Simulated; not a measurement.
# Ta4Sb8, PBE: a self-consistent calculation at fixed positions

Program: an electronic-structure code (development build), plane waves with its own PAW datasets. The cell is a known structure type with other elements put in, then strained and with its atoms displaced. It was generated, and needn't be a real material.

## Input

Lengths are in Å, energies in eV and positions fractional. Keys for the starting density, mixing and convergence are left out.

```yaml
crystal:
  lattice:
    - [7.174695, 0.003288, -0.080582]
    - [0.004365, 9.332064, -0.226438]
    - [-0.043709, -0.092537, 3.887367]
  atoms:
    - { symbol: Ta, position: [0.21982, 0.833611, 0.149913] }
    - { symbol: Ta, position: [0.756938, 0.193135, 0.708811] }
    - { symbol: Ta, position: [0.70743, 0.637441, 0.235484] }
    - { symbol: Ta, position: [0.313959, 0.352871, 0.699916] }
    - { symbol: Sb, position: [0.097557, 0.163213, 0.20998] }
    - { symbol: Sb, position: [0.917954, 0.90254, 0.81421] }
    - { symbol: Sb, position: [0.576656, 0.342724, 0.304528] }
    - { symbol: Sb, position: [0.447825, 0.647262, 0.750397] }
    - { symbol: Sb, position: [0.130598, 0.512943, 0.231788] }
    - { symbol: Sb, position: [0.92814, 0.431473, 0.735368] }
    - { symbol: Sb, position: [0.656668, 0.996768, 0.308685] }
    - { symbol: Sb, position: [0.421345, 0.026683, 0.730569] }
kpoints:
  mp_grid: { grid: [3, 2, 5], shift: [0.5, 0.0, 0.5] }
magnetization:
  spin_polarized: false
scf:
  occupations: { method: fermi_dirac }
  lower_state_search: "off"
hamiltonian:
  pseudopotentials: { kind: paw }
  xc: pbe
basis:
  ecutwfc: 420
```

## Result

- Free energy: -91593.8411 eV per cell, -7632.8201 eV per atom (its zero depends on the PAW datasets)
- Energy extrapolated to zero smearing: -91593.6789 eV per cell
- Valence electrons: 172
- k-points at the start of the run: 16
- Spin: not polarised

Electrons near each atom are the smooth valence density's integral over a sphere (radii in Å: Ta 1.40, Sb 1.40). The spheres may overlap, only waves up to 11 Å⁻¹ are summed, and the values aren't ionic charges.

| Atom | Electrons |
|---|---|
| Ta 1 | 11.06 |
| Ta 2 | 11.65 |
| Ta 3 | 11.04 |
| Ta 4 | 11.42 |
| Sb 5 | 13.14 |
| Sb 6 | 13.29 |
| Sb 7 | 13.61 |
| Sb 8 | 13.38 |
| Sb 9 | 13.53 |
| Sb 10 | 13.61 |
| Sb 11 | 13.68 |
| Sb 12 | 13.48 |

Long-wave Fourier components of the smooth valence density, as its integral over the cell times exp(-iG·r), in electrons:

| h k l | d, Å | Re | Im |
|---|---|---|---|
| 0 1 0 | 9.324 | -1.10 | -12.5 |
| 1 0 0 | 7.173 | -4.81 | 2.34 |
| 1 1 0 | 5.686 | 0.02 | 4.52 |
| 1 -1 0 | 5.685 | -7.14 | 9.68 |
| 0 2 0 | 4.662 | 16.5 | 5.53 |
| 1 2 0 | 3.909 | 7.65 | 12.8 |
| 1 -2 0 | 3.909 | 1.27 | -9.58 |
| 0 0 1 | 3.883 | -0.77 | 1.94 |
| 0 1 -1 | 3.647 | 2.17 | 9.26 |
| 2 0 0 | 3.587 | 2.26 | -6.66 |
| 0 1 1 | 3.525 | 5.38 | 15.0 |
| 1 0 -1 | 3.447 | 13.9 | -4.20 |
| 1 0 1 | 3.383 | 11.6 | -12.1 |
| 2 1 0 | 3.348 | -12.3 | 1.24 |

This state isn't known to be the ground state.
